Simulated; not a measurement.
# In5CoHo, PBE: a self-consistent calculation at fixed positions

Program: an electronic-structure code (development build), plane waves with its own PAW datasets. The cell matches entry 1524639 of the Crystallography Open Database, at 1.039 times its volume per atom.

## Input

Lengths are in Å, energies in eV and positions fractional. Keys for the starting density, mixing and convergence are left out.

```yaml
crystal:
  lattice:
    - [4.605549, 0.0, 0.0]
    - [0.0, 4.605549, 0.0]
    - [0.0, 0.0, 7.506427]
  atoms:
    - { symbol: In, position: [0.0, 0.5, 0.3051] }
    - { symbol: In, position: [0.5, 0.0, 0.3051] }
    - { symbol: In, position: [0.0, 0.5, 0.6949] }
    - { symbol: In, position: [0.5, 0.0, 0.6949] }
    - { symbol: Co, position: [0.0, 0.0, 0.5] }
    - { symbol: In, position: [0.5, 0.5, 0.0] }
    - { symbol: Ho, position: [0.0, 0.0, 0.0] }
kpoints:
  mp_grid: { grid: [4, 4, 3], shift: [0.0, 0.0, 0.0] }
magnetization:
  spin_polarized: false
scf:
  occupations: { method: fermi_dirac }
  lower_state_search: "off"
hamiltonian:
  pseudopotentials: { kind: paw }
  xc: pbe
basis:
  ecutwfc: 420
```

## Result

- Free energy: -44434.1595 eV per cell, -6347.7371 eV per atom (its zero depends on the PAW datasets)
- Energy extrapolated to zero smearing: -44433.7989 eV per cell
- Valence electrons: 103
- k-points at the start of the run: 12
- Spin: not polarised

Electrons near each atom are the smooth valence density's integral over a sphere (radii in Å: In 1.40, Co 1.39, Ho 1.40). The spheres may overlap, only waves up to 11 Å⁻¹ are summed, and the values aren't ionic charges.

| Atom | Electrons |
|---|---|
| In 1 | 11.50 |
| In 2 | 11.50 |
| In 3 | 11.50 |
| In 4 | 11.50 |
| Co 5 | 16.59 |
| In 6 | 11.51 |
| Ho 7 | 19.00 |

Long-wave Fourier components of the smooth valence density, as its integral over the cell times exp(-iG·r), in electrons:

| h k l | d, Å | Re | Im |
|---|---|---|---|
| 0 0 1 | 7.506 | -1.06 | 0.00 |
| 0 1 0 | 4.606 | 21.9 | 0.00 |
| 1 0 0 | 4.606 | 21.9 | 0.00 |
| 0 1 1 | 3.926 | -7.61 | 0.00 |
| 0 1 -1 | 3.926 | -7.61 | 0.00 |
| 1 0 1 | 3.926 | -7.61 | 0.00 |
| 1 0 -1 | 3.926 | -7.61 | 0.00 |
| 0 0 2 | 3.753 | 10.9 | 0.00 |
| 1 1 0 | 3.257 | 3.13 | 0.00 |
| 1 -1 0 | 3.257 | 3.13 | 0.00 |
| 1 1 1 | 2.988 | 18.6 | 0.00 |
| 1 1 -1 | 2.988 | 18.6 | 0.00 |
| 1 -1 1 | 2.988 | 18.6 | 0.00 |
| 1 -1 -1 | 2.988 | 18.6 | 0.00 |

This state isn't known to be the ground state.
